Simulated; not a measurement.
# Sr2Bi4, a composed functional: a self-consistent calculation at fixed positions

Program: an electronic-structure code (development build), plane waves with its own PAW datasets. The cell is a known structure type with other elements put in, at an estimated volume. It was generated, and needn't be a real material.

## Input

Lengths are in Å, energies in eV and positions fractional. Keys for the starting density, mixing and convergence are left out.

```yaml
crystal:
  lattice:
    - [-2.666837, 4.232269, 4.466397]
    - [5.333673, 0.0, 0.0]
    - [2.666837, 4.232269, -4.466397]
  atoms:
    - { symbol: Sr, position: [0.3, 0.05, 0.2] }
    - { symbol: Sr, position: [0.7, 0.95, 0.8] }
    - { symbol: Bi, position: [0.89, 0.335, 0.22] }
    - { symbol: Bi, position: [0.28, 0.335, 0.61] }
    - { symbol: Bi, position: [0.11, 0.665, 0.78] }
    - { symbol: Bi, position: [0.72, 0.665, 0.39] }
kpoints:
  mp_grid: { grid: [3, 4, 3], shift: [0.5, 0.5, 0.5] }
magnetization:
  spin_polarized: false
scf:
  occupations: { method: fermi_dirac }
  lower_state_search: "off"
hamiltonian:
  pseudopotentials: { kind: paw }
  xc: { exchange: r2scan, correlation: pbe }
basis:
  ecutwfc: 500
```

## Result

- Free energy: -56748.7708 eV per cell, -9458.1285 eV per atom (its zero depends on the PAW datasets)
- Energy extrapolated to zero smearing: -56748.7050 eV per cell
- Valence electrons: 80
- k-points at the start of the run: 12
- Spin: not polarised

Electrons near each atom are the smooth valence density's integral over a sphere (radii in Å: Sr 1.40, Bi 1.40). The spheres may overlap, only waves up to 11 Å⁻¹ are summed, and the values aren't ionic charges.

| Atom | Electrons |
|---|---|
| Sr 1 | 7.98 |
| Sr 2 | 7.98 |
| Bi 3 | 12.90 |
| Bi 4 | 12.90 |
| Bi 5 | 12.90 |
| Bi 6 | 12.90 |

Long-wave Fourier components of the smooth valence density, as its integral over the cell times exp(-iG·r), in electrons:

| h k l | d, Å | Re | Im |
|---|---|---|---|
| 0 0 1 | 6.144 | -9.83 | 0.00 |
| 1 0 0 | 6.144 | 9.83 | 0.00 |
| 0 1 0 | 4.580 | -9.99 | 0.00 |
| 1 -1 -1 | 4.580 | -9.98 | 0.00 |
| 1 0 -1 | 4.466 | -10.6 | 0.00 |
| 1 0 1 | 4.232 | 20.0 | 0.00 |
| 0 1 -1 | 3.174 | 15.7 | 0.00 |
| 1 1 0 | 3.174 | -15.7 | 0.00 |
| 1 -1 -2 | 3.174 | 15.7 | 0.00 |
| 2 -1 -1 | 3.174 | -15.7 | 0.00 |
| 0 1 2 | 3.108 | -21.9 | 0.00 |
| 2 -1 0 | 3.108 | -21.9 | 0.00 |
| 1 1 1 | 3.108 | -21.9 | 0.00 |
| 1 -1 1 | 3.108 | -21.9 | 0.00 |

This state isn't known to be the ground state.
